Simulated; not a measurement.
# Ti2O2, PBE +U: a self-consistent calculation at fixed positions

Program: an electronic-structure code (development build), plane waves with its own PAW datasets. The cell is a known structure type with other elements put in, at an estimated volume. It was generated, and needn't be a real material.

## Input

Lengths are in Å, energies in eV and positions fractional. Keys for the starting density, mixing and convergence are left out.

```yaml
crystal:
  lattice:
    - [2.28467584, 2.28467584, 0.0]
    - [-2.28467584, 2.28467584, 0.0]
    - [0.0, 0.0, 4.56935168]
  atoms:
    - { symbol: Ti, position: [0.0, 0.0, 0.0], spin: 2.0 }
    - { symbol: Ti, position: [0.5, 0.5, 0.5], spin: -2.0 }
    - { symbol: O, position: [0.0, 0.0, 0.5] }
    - { symbol: O, position: [0.5, 0.5, 0.0] }
kpoints:
  mp_grid: { grid: [6, 6, 4], shift: [0.5, 0.5, 0.0] }
magnetization:
  spin_polarized: true
scf:
  occupations: { method: fermi_dirac, width: 0.0192 }
hamiltonian:
  pseudopotentials: { kind: paw }
  xc: pbe
  hubbard:
    projectors: all-electron-ortho-atomic
    sites: [{ species: Ti, l: d, u_eff: 3.56 }]
basis:
  ecutwfc: 420
```

## Result

- Free energy: -6133.5561 eV per cell, -1533.3890 eV per atom (its zero depends on the PAW datasets)
- Energy extrapolated to zero smearing: -6133.5561 eV per cell
- Valence electrons: 36
- k-points at the start of the run: 72 (the crystal's symmetry wasn't imposed)
- Spin: collinear
- Total spin moment of the cell: about 0.0 μB

Electrons near each atom are the smooth valence density's integral over a sphere (radii in Å: Ti 1.40, O 0.95). The spheres may overlap, only waves up to 11 Å⁻¹ are summed, and the values aren't ionic charges. The spin moments are the program's own, from other spheres that don't overlap.

| Atom | Electrons | Spin moment, μB |
|---|---|---|
| Ti 1 | 10.87 | 1.39 |
| Ti 2 | 10.87 | -1.39 |
| O 3 | 5.71 | 0.00 |
| O 4 | 5.71 | 0.00 |

Long-wave Fourier components of the smooth valence density, as its integral over the cell times exp(-iG·r), in electrons:

| h k l | d, Å | Re | Im |
|---|---|---|---|
| 0 1 1 | 2.638 | 4.99 | 0.00 |
| 0 1 -1 | 2.638 | 4.99 | 0.00 |
| 1 0 1 | 2.638 | 5.14 | 0.00 |
| 1 0 -1 | 2.638 | 4.96 | 0.00 |
| 0 0 2 | 2.285 | 18.5 | 0.00 |
| 1 1 0 | 2.285 | 18.7 | 0.00 |
| 1 -1 0 | 2.285 | 18.7 | 0.00 |
| 0 2 0 | 1.615 | 11.1 | 0.00 |
| 1 1 2 | 1.615 | 11.5 | 0.00 |
| 1 1 -2 | 1.615 | 11.0 | 0.00 |
| 1 -1 2 | 1.615 | 11.5 | 0.00 |
| 1 -1 -2 | 1.615 | 11.0 | 0.00 |
| 2 0 0 | 1.615 | 11.4 | 0.00 |
| 0 1 3 | 1.378 | 2.04 | 0.00 |

This state isn't known to be the ground state.
